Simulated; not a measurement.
# Pd3Cd3Pr2, r2SCAN: a self-consistent calculation at fixed positions

Program: an electronic-structure code (development build), plane waves with its own PAW datasets. The cell is a crystal's, with a point defect. It was generated, and needn't be a real material.

## Input

Lengths are in Å, energies in eV and positions fractional. Keys for the starting density, mixing and convergence are left out.

```yaml
crystal:
  lattice:
    - [7.723001, -0.018112, -0.078942]
    - [-3.877186, 6.625942, 0.060069]
    - [-0.041511, 0.012507, 3.993755]
  atoms:
    - { symbol: Pd, position: [0.329721, 0.687987, 0.026523] }
    - { symbol: Pd, position: [0.651787, 0.375085, 0.996713] }
    - { symbol: Cd, position: [0.283841, 0.011573, 0.01953] }
    - { symbol: Cd, position: [0.737178, 0.698818, 0.009975] }
    - { symbol: Cd, position: [0.993323, 0.239822, 0.044299] }
    - { symbol: Pd, position: [0.026753, 0.004124, 0.521631] }
    - { symbol: Pr, position: [0.60418, 0.026662, 0.498862] }
    - { symbol: Pr, position: [0.993291, 0.579313, 0.571908] }
kpoints:
  mp_grid: { grid: [3, 3, 5], shift: [0.5, 0.0, 0.0] }
magnetization:
  spin_polarized: false
scf:
  occupations: { method: fermi_dirac }
  lower_state_search: standard
hamiltonian:
  pseudopotentials: { kind: paw }
  xc: r2scan
basis:
  ecutwfc: 500
```

## Result

- Free energy: -59657.8187 eV per cell, -7457.2273 eV per atom (its zero depends on the PAW datasets)
- Energy extrapolated to zero smearing: -59657.4480 eV per cell
- Valence electrons: 140
- k-points at the start of the run: 23
- Spin: not polarised

Electrons near each atom are the smooth valence density's integral over a sphere (radii in Å: Pd 1.40, Cd 1.40, Pr 1.40). The spheres may overlap, only waves up to 11 Å⁻¹ are summed, and the values aren't ionic charges.

| Atom | Electrons |
|---|---|
| Pd 1 | 17.27 |
| Pd 2 | 17.52 |
| Cd 3 | 18.87 |
| Cd 4 | 19.00 |
| Cd 5 | 18.79 |
| Pd 6 | 17.25 |
| Pr 7 | 10.37 |
| Pr 8 | 10.40 |

Long-wave Fourier components of the smooth valence density, as its integral over the cell times exp(-iG·r), in electrons:

| h k l | d, Å | Re | Im |
|---|---|---|---|
| 1 -1 0 | 6.683 | 0.31 | -10.5 |
| 1 0 0 | 6.656 | 13.9 | 4.22 |
| 0 1 0 | 6.617 | 13.2 | 4.18 |
| 0 0 1 | 3.993 | 45.8 | -4.04 |
| 2 -1 0 | 3.861 | 23.5 | 29.5 |
| 1 -2 0 | 3.838 | 9.86 | -8.12 |
| 1 1 0 | 3.823 | 12.0 | -34.0 |
| 1 -1 -1 | 3.460 | -5.32 | -4.78 |
| 1 0 -1 | 3.446 | -14.5 | -3.70 |
| 0 1 1 | 3.428 | -19.6 | -1.92 |
| 0 1 -1 | 3.409 | -14.7 | 2.01 |
| 1 0 1 | 3.402 | -19.4 | 0.21 |
| 1 -1 1 | 3.397 | 5.97 | -4.92 |
| 2 -2 0 | 3.341 | -11.1 | -13.4 |

This state isn't known to be the ground state.
